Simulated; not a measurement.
# Ba2Zn, PBE: a self-consistent calculation at fixed positions

Program: an electronic-structure code (development build), plane waves with its own PAW datasets. The cell is a known structure type with other elements put in, at an estimated volume. It was generated, and needn't be a real material.

## Input

Lengths are in Å, energies in eV and positions fractional. Keys for the starting density, mixing and convergence are left out.

```yaml
crystal:
  lattice:
    - [0.0, 4.090074, 0.0]
    - [4.090074, 0.0, 0.0]
    - [2.045037, 2.045037, -7.396217]
  atoms:
    - { symbol: Ba, position: [0.37, 0.37, 0.26] }
    - { symbol: Ba, position: [0.63, 0.63, 0.74] }
    - { symbol: Zn, position: [0.0, 0.0, 0.0] }
kpoints:
  mp_grid: { grid: [5, 5, 3], shift: [0.0, 0.0, 0.5] }
magnetization:
  spin_polarized: false
scf:
  occupations: { method: gaussian, width: 0.2561 }
  lower_state_search: "off"
hamiltonian:
  pseudopotentials: { kind: paw }
  xc: pbe
basis:
  ecutwfc: 420
```

## Result

- Free energy: -15218.5700 eV per cell, -5072.8567 eV per atom (its zero depends on the PAW datasets)
- Energy extrapolated to zero smearing: -15218.5107 eV per cell
- Valence electrons: 32
- k-points at the start of the run: 24
- Spin: not polarised

Electrons near each atom are the smooth valence density's integral over a sphere (radii in Å: Ba 1.40, Zn 1.40). The spheres may overlap, only waves up to 11 Å⁻¹ are summed, and the values aren't ionic charges.

| Atom | Electrons |
|---|---|
| Ba 1 | 7.34 |
| Ba 2 | 7.34 |
| Zn 3 | 11.06 |

Long-wave Fourier components of the smooth valence density, as its integral over the cell times exp(-iG·r), in electrons:

| h k l | d, Å | Re | Im |
|---|---|---|---|
| 0 0 1 | 7.396 | 10.3 | 0.00 |
| 0 1 0 | 3.942 | 2.73 | 0.00 |
| 0 1 1 | 3.942 | 2.73 | 0.00 |
| 1 0 0 | 3.942 | 2.73 | 0.00 |
| 1 0 1 | 3.942 | 2.73 | 0.00 |
| 0 0 2 | 3.698 | 0.09 | 0.00 |
| 0 1 2 | 3.148 | 14.3 | 0.00 |
| 0 1 -1 | 3.148 | 14.3 | 0.00 |
| 1 0 2 | 3.148 | 14.3 | 0.00 |
| 1 0 -1 | 3.148 | 14.3 | 0.00 |
| 1 1 1 | 2.892 | 14.6 | 0.00 |
| 1 -1 0 | 2.892 | 14.6 | 0.00 |
| 1 1 0 | 2.693 | 7.41 | 0.00 |
| 1 1 2 | 2.693 | 7.40 | 0.00 |

This state isn't known to be the ground state.
